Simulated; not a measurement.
# Np2Cl6, a composed functional: a self-consistent calculation at fixed positions

Program: an electronic-structure code (development build), plane waves with its own PAW datasets. The cell is a known structure type with other elements put in, at an estimated volume. It was generated, and needn't be a real material.

## Input

Lengths are in Å, energies in eV and positions fractional. Keys for the starting density, mixing and convergence are left out.

```yaml
crystal:
  lattice:
    - [3.789603, 6.563782, 0.0]
    - [-3.789603, 6.563782, 0.0]
    - [0.0, 0.0, 4.195034]
  atoms:
    - { symbol: Np, position: [0.3333, 0.3334, 0.25] }
    - { symbol: Np, position: [0.6666, 0.6667, 0.75] }
    - { symbol: Cl, position: [0.375, 0.917, 0.25] }
    - { symbol: Cl, position: [0.083, 0.292, 0.75] }
    - { symbol: Cl, position: [0.708, 0.375, 0.25] }
    - { symbol: Cl, position: [0.625, 0.083, 0.75] }
    - { symbol: Cl, position: [0.917, 0.708, 0.25] }
    - { symbol: Cl, position: [0.292, 0.625, 0.75] }
kpoints:
  mp_grid: { grid: [3, 3, 4], shift: [0.0, 0.0, 0.0] }
magnetization:
  spin_polarized: false
scf:
  occupations: { method: fermi_dirac }
  lower_state_search: "off"
hamiltonian:
  pseudopotentials: { kind: paw }
  xc: { exchange: { slater: 0.37, pbe: 0.63 }, correlation: pbe }
basis:
  ecutwfc: 420
```

## Result

- Free energy: -35130.8856 eV per cell, -4391.3607 eV per atom (its zero depends on the PAW datasets)
- Energy extrapolated to zero smearing: -35130.2046 eV per cell
- Valence electrons: 72
- k-points at the start of the run: 15
- Spin: not polarised

Electrons near each atom are the smooth valence density's integral over a sphere (radii in Å: Np 1.40, Cl 1.28). The spheres may overlap, only waves up to 11 Å⁻¹ are summed, and the values aren't ionic charges.

| Atom | Electrons |
|---|---|
| Np 1 | 11.89 |
| Np 2 | 11.89 |
| Cl 3 | 6.18 |
| Cl 4 | 6.18 |
| Cl 5 | 6.18 |
| Cl 6 | 6.18 |
| Cl 7 | 6.18 |
| Cl 8 | 6.18 |

Long-wave Fourier components of the smooth valence density, as the integral over the cell of the density times exp(-iG·r), in electrons:

| h k l | d, Å | Re | Im |
|---|---|---|---|
| 0 1 0 | 6.564 | -13.3 | 0.00 |
| 1 0 0 | 6.564 | -13.3 | 0.00 |
| 1 1 0 | 6.564 | -13.3 | 0.00 |
| 1 -1 0 | 3.790 | 6.17 | 0.01 |
| 1 2 0 | 3.790 | 6.17 | -0.01 |
| 2 1 0 | 3.790 | 6.17 | 0.01 |
| 0 1 1 | 3.535 | -7.27 | 0.00 |
| 0 1 -1 | 3.535 | 7.27 | 0.00 |
| 1 0 1 | 3.535 | -7.27 | 0.00 |
| 1 0 -1 | 3.535 | 7.27 | 0.00 |
| 1 1 1 | 3.535 | 7.27 | 0.00 |
| 1 1 -1 | 3.535 | -7.27 | 0.00 |
| 0 2 0 | 3.282 | -10.0 | 0.00 |
| 2 0 0 | 3.282 | -10.0 | 0.00 |

This state isn't known to be the ground state.
